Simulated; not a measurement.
# Bi2Cu2O6, a composed functional: a self-consistent calculation at fixed positions

Program: an electronic-structure code (development build), plane waves with its own PAW datasets. The cell is a known structure type with other elements put in, at an estimated volume. It was generated, and needn't be a real material.

## Input

Lengths are in Å, energies in eV and positions fractional. Keys for the starting density, mixing and convergence are left out.

```yaml
crystal:
  lattice:
    - [5.5939223, 0.0, 0.0]
    - [-2.79696065, 4.84448896, 0.0]
    - [-2.79696065, 1.61482965, 4.6357998]
  atoms:
    - { symbol: Bi, position: [0.0, 0.0, 0.0] }
    - { symbol: Bi, position: [0.5, 0.5, 0.5] }
    - { symbol: Cu, position: [0.2208, 0.7792, 0.6624] }
    - { symbol: Cu, position: [0.7208, 0.2792, 0.1624] }
    - { symbol: O, position: [0.3977, 0.0657, 0.8551] }
    - { symbol: O, position: [0.9343, 0.4769, 0.8551] }
    - { symbol: O, position: [0.5231, 0.6023, 0.8551] }
    - { symbol: O, position: [0.4343, 0.1023, 0.3551] }
    - { symbol: O, position: [0.0231, 0.5657, 0.3551] }
    - { symbol: O, position: [0.8977, 0.9769, 0.3551] }
kpoints:
  mp_grid: { grid: [4, 4, 4], shift: [0.0, 0.0, 0.0] }
magnetization:
  spin_polarized: false
scf:
  occupations: { method: tetrahedron }
  lower_state_search: "off"
hamiltonian:
  pseudopotentials: { kind: paw }
  xc: { exchange: { pbe: 0.45, rpbe: 0.55 }, correlation: pbe }
basis:
  ecutwfc: 420
```

## Result

- Free energy: -41469.2235 eV per cell, -4146.9224 eV per atom (its zero depends on the PAW datasets)
- Valence electrons: 104
- k-points at the start of the run: 13
- Spin: not polarised

Electrons near each atom are the smooth valence density's integral over a sphere (radii in Å: Bi 1.40, Cu 1.40, O 0.95). The spheres may overlap, only waves up to 11 Å⁻¹ are summed, and the values aren't ionic charges.

| Atom | Electrons |
|---|---|
| Bi 1 | 12.64 |
| Bi 2 | 12.64 |
| Cu 3 | 18.99 |
| Cu 4 | 18.99 |
| O 5 | 5.60 |
| O 6 | 5.60 |
| O 7 | 5.60 |
| O 8 | 5.60 |
| O 9 | 5.60 |
| O 10 | 5.60 |

Long-wave Fourier components of the smooth valence density, as its integral over the cell times exp(-iG·r), in electrons:

| h k l | d, Å | Re | Im |
|---|---|---|---|
| 0 1 1 | 3.975 | -15.8 | -18.1 |
| 1 -1 0 | 3.975 | -15.8 | -18.1 |
| 1 0 -1 | 3.975 | -15.8 | 18.1 |
| 1 0 1 | 2.825 | 31.2 | 12.6 |
| 1 -1 -2 | 2.825 | 31.2 | -12.6 |
| 0 1 -1 | 2.825 | 31.2 | -12.6 |
| 1 -2 -1 | 2.797 | 32.9 | 0.00 |
| 1 1 0 | 2.797 | 32.9 | 0.00 |
| 2 -1 -1 | 2.797 | 32.9 | 0.00 |
| 1 -2 0 | 2.395 | 8.65 | -6.68 |
| 1 -2 -2 | 2.395 | -8.65 | -6.68 |
| 2 -1 -2 | 2.395 | 8.65 | 6.68 |
| 1 1 1 | 2.395 | 8.65 | -6.68 |
| 1 1 -1 | 2.395 | -8.65 | -6.68 |

This state isn't known to be the ground state.
